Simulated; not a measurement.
# Tm2Ga6, PBE: a self-consistent calculation at fixed positions

Program: an electronic-structure code (development build), plane waves with its own PAW datasets. The cell matches entry 1522288 of the Crystallography Open Database, at 1.047 times its volume per atom.

## Input

Lengths are in Å, energies in eV and positions fractional. Keys for the starting density, mixing and convergence are left out.

```yaml
crystal:
  lattice:
    - [4.25308202, 4.25308202, 0.0]
    - [0.0, 4.25308202, 4.25308202]
    - [4.25308202, 0.0, 4.25308202]
  atoms:
    - { symbol: Tm, position: [0.0, 0.0, 0.0], spin: 2.0 }
    - { symbol: Tm, position: [0.5, 0.5, 0.5], spin: -2.0 }
    - { symbol: Ga, position: [0.0, 0.5, 0.0] }
    - { symbol: Ga, position: [0.5, 0.0, 0.5] }
    - { symbol: Ga, position: [0.0, 0.0, 0.5] }
    - { symbol: Ga, position: [0.5, 0.5, 0.0] }
    - { symbol: Ga, position: [0.0, 0.5, 0.5] }
    - { symbol: Ga, position: [0.5, 0.0, 0.0] }
kpoints:
  mp_grid: { grid: [4, 4, 4], shift: [0.0, 0.0, 0.0] }
magnetization:
  spin_polarized: true
scf:
  occupations: { method: cold, width: 0.1296 }
hamiltonian:
  pseudopotentials: { kind: paw }
  xc: pbe
basis:
  ecutwfc: 420
```

## Result

- Free energy: -48524.8964 eV per cell, -6065.6121 eV per atom (its zero depends on the PAW datasets)
- Energy extrapolated to zero smearing: -48524.9084 eV per cell
- Valence electrons: 124
- k-points at the start of the run: 36 (the crystal's symmetry wasn't imposed)
- Spin: collinear
- Total spin moment of the cell: about 0.0 μB

Electrons near each atom are the smooth valence density's integral over a sphere (radii in Å: Tm 1.40, Ga 1.40). The spheres may overlap, only waves up to 11 Å⁻¹ are summed, and the values aren't ionic charges. The spin moments are the program's own, from other spheres that don't overlap.

| Atom | Electrons | Spin moment, μB |
|---|---|---|
| Tm 1 | 20.88 | 1.34 |
| Tm 2 | 20.88 | -1.34 |
| Ga 3 | 11.86 | -0.01 |
| Ga 4 | 11.86 | 0.01 |
| Ga 5 | 11.86 | -0.01 |
| Ga 6 | 11.86 | 0.01 |
| Ga 7 | 11.86 | 0.01 |
| Ga 8 | 11.86 | -0.01 |

Long-wave Fourier components of the smooth valence density, as its integral over the cell times exp(-iG·r), in electrons:

| h k l | d, Å | Re | Im |
|---|---|---|---|
| 0 1 1 | 4.253 | 15.9 | 0.00 |
| 1 0 1 | 4.253 | 15.9 | 0.00 |
| 1 1 0 | 4.253 | 15.9 | 0.00 |
| 0 1 -1 | 3.007 | 13.2 | 0.00 |
| 1 0 -1 | 3.007 | 13.2 | 0.00 |
| 1 1 2 | 3.007 | 13.2 | 0.00 |
| 1 2 1 | 3.007 | 13.2 | 0.00 |
| 1 -1 0 | 3.007 | 13.2 | 0.00 |
| 2 1 1 | 3.007 | 13.2 | 0.00 |
| 0 0 2 | 2.455 | 75.6 | 0.00 |
| 0 2 0 | 2.455 | 75.6 | 0.00 |
| 2 0 0 | 2.455 | 75.6 | 0.00 |
| 2 2 2 | 2.455 | 75.5 | 0.00 |
| 0 2 2 | 2.127 | 68.0 | 0.00 |

This state isn't known to be the ground state. An open f shell has many self-consistent states, and a run often ends in a higher one.
